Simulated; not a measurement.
# F6Rb2KCrMg2Se6P2, a composed functional: a self-consistent calculation at fixed positions

Program: an electronic-structure code (development build), plane waves with its own PAW datasets. The cell is a stack of two films. It was generated, and needn't be a real material.

## Input

Lengths are in Å, energies in eV and positions fractional. Keys for the starting density, mixing and convergence are left out.

```yaml
crystal:
  lattice:
    - [6.471181, -0.002602, -0.017687]
    - [3.237842, -5.57387, -0.024865]
    - [-0.035267, 0.036888, 12.924071]
  atoms:
    - { symbol: F, position: [0.298063, 0.624279, 0.262169] }
    - { symbol: F, position: [0.116708, 0.991105, 0.042192] }
    - { symbol: F, position: [0.663226, 0.002356, 0.045037] }
    - { symbol: F, position: [0.846418, 0.627101, 0.261068] }
    - { symbol: F, position: [0.676199, 0.434414, 0.04375] }
    - { symbol: F, position: [0.295483, 0.181791, 0.262829] }
    - { symbol: Rb, position: [0.148885, 0.477402, 0.055339] }
    - { symbol: Rb, position: [0.815227, 0.144298, 0.249289] }
    - { symbol: K, position: [0.48606, 0.804898, 0.153164] }
    - { symbol: Cr, position: [0.151083, 0.470358, 0.349002] }
    - { symbol: Mg, position: [0.53181, 0.638478, 0.480398] }
    - { symbol: Mg, position: [0.870433, 0.966774, 0.477971] }
    - { symbol: Se, position: [0.861042, 0.30623, 0.884209] }
    - { symbol: Se, position: [0.209009, 0.639184, 0.884163] }
    - { symbol: Se, position: [0.540634, 0.9632, 0.886576] }
    - { symbol: Se, position: [0.872511, 0.62805, 0.620276] }
    - { symbol: Se, position: [0.533865, 0.30409, 0.616333] }
    - { symbol: Se, position: [0.21426, 0.9611, 0.618962] }
    - { symbol: P, position: [0.542075, 0.62559, 0.936314] }
    - { symbol: P, position: [0.196778, 0.304178, 0.565894] }
kpoints:
  mp_grid: { grid: [3, 3, 2], shift: [0.0, 0.5, 0.5] }
magnetization:
  spin_polarized: false
scf:
  occupations: { method: fermi_dirac }
  lower_state_search: "off"
hamiltonian:
  pseudopotentials: { kind: paw }
  xc: { exchange: { slater: 0.54, rpbe: 0.46 }, correlation: pbe }
basis:
  ecutwfc: 420
```

## Result

- Free energy: -53718.8781 eV per cell, -2685.9439 eV per atom (its zero depends on the PAW datasets)
- Energy extrapolated to zero smearing: -53718.5198 eV per cell
- Valence electrons: 209
- k-points at the start of the run: 9
- Spin: not polarised

Electrons near each atom are the smooth valence density's integral over a sphere (radii in Å: F 0.96, Rb 1.40, K 1.40, Cr 1.40, Mg 1.40, Se 1.40, P 1.39). The spheres may overlap, only waves up to 11 Å⁻¹ are summed, and the values aren't ionic charges.

| Atom | Electrons |
|---|---|
| F 1 | 6.64 |
| F 2 | 6.59 |
| F 3 | 6.59 |
| F 4 | 6.64 |
| F 5 | 6.71 |
| F 6 | 6.65 |
| Rb 7 | 7.57 |
| Rb 8 | 7.44 |
| K 9 | 7.96 |
| Cr 10 | 13.11 |
| Mg 11 | 8.69 |
| Mg 12 | 8.76 |
| Se 13 | 14.92 |
| Se 14 | 15.01 |
| Se 15 | 14.76 |
| Se 16 | 15.02 |
| Se 17 | 14.97 |
| Se 18 | 14.98 |
| P 19 | 5.33 |
| P 20 | 4.70 |

Long-wave Fourier components of the smooth valence density, as its integral over the cell times exp(-iG·r), in electrons:

| h k l | d, Å | Re | Im |
|---|---|---|---|
| 0 0 1 | 12.924 | 5.10 | 8.12 |
| 0 0 2 | 6.462 | 20.6 | -3.40 |
| 1 1 0 | 5.598 | -1.51 | 2.26 |
| 1 0 0 | 5.594 | -1.26 | -4.47 |
| 0 1 0 | 5.572 | -13.1 | 8.01 |
| 1 1 -1 | 5.151 | -3.02 | -17.2 |
| 1 0 -1 | 5.137 | 0.10 | 9.25 |
| 1 0 1 | 5.130 | -14.5 | -0.18 |
| 0 1 -1 | 5.128 | 4.70 | -7.99 |
| 1 1 1 | 5.123 | 10.4 | -1.72 |
| 0 1 1 | 5.106 | 7.51 | 6.67 |
| 0 0 3 | 4.308 | 11.2 | 62.7 |
| 1 1 -2 | 4.247 | 24.0 | -2.07 |
| 1 0 -2 | 4.233 | -9.13 | 4.54 |

This state isn't known to be the ground state.
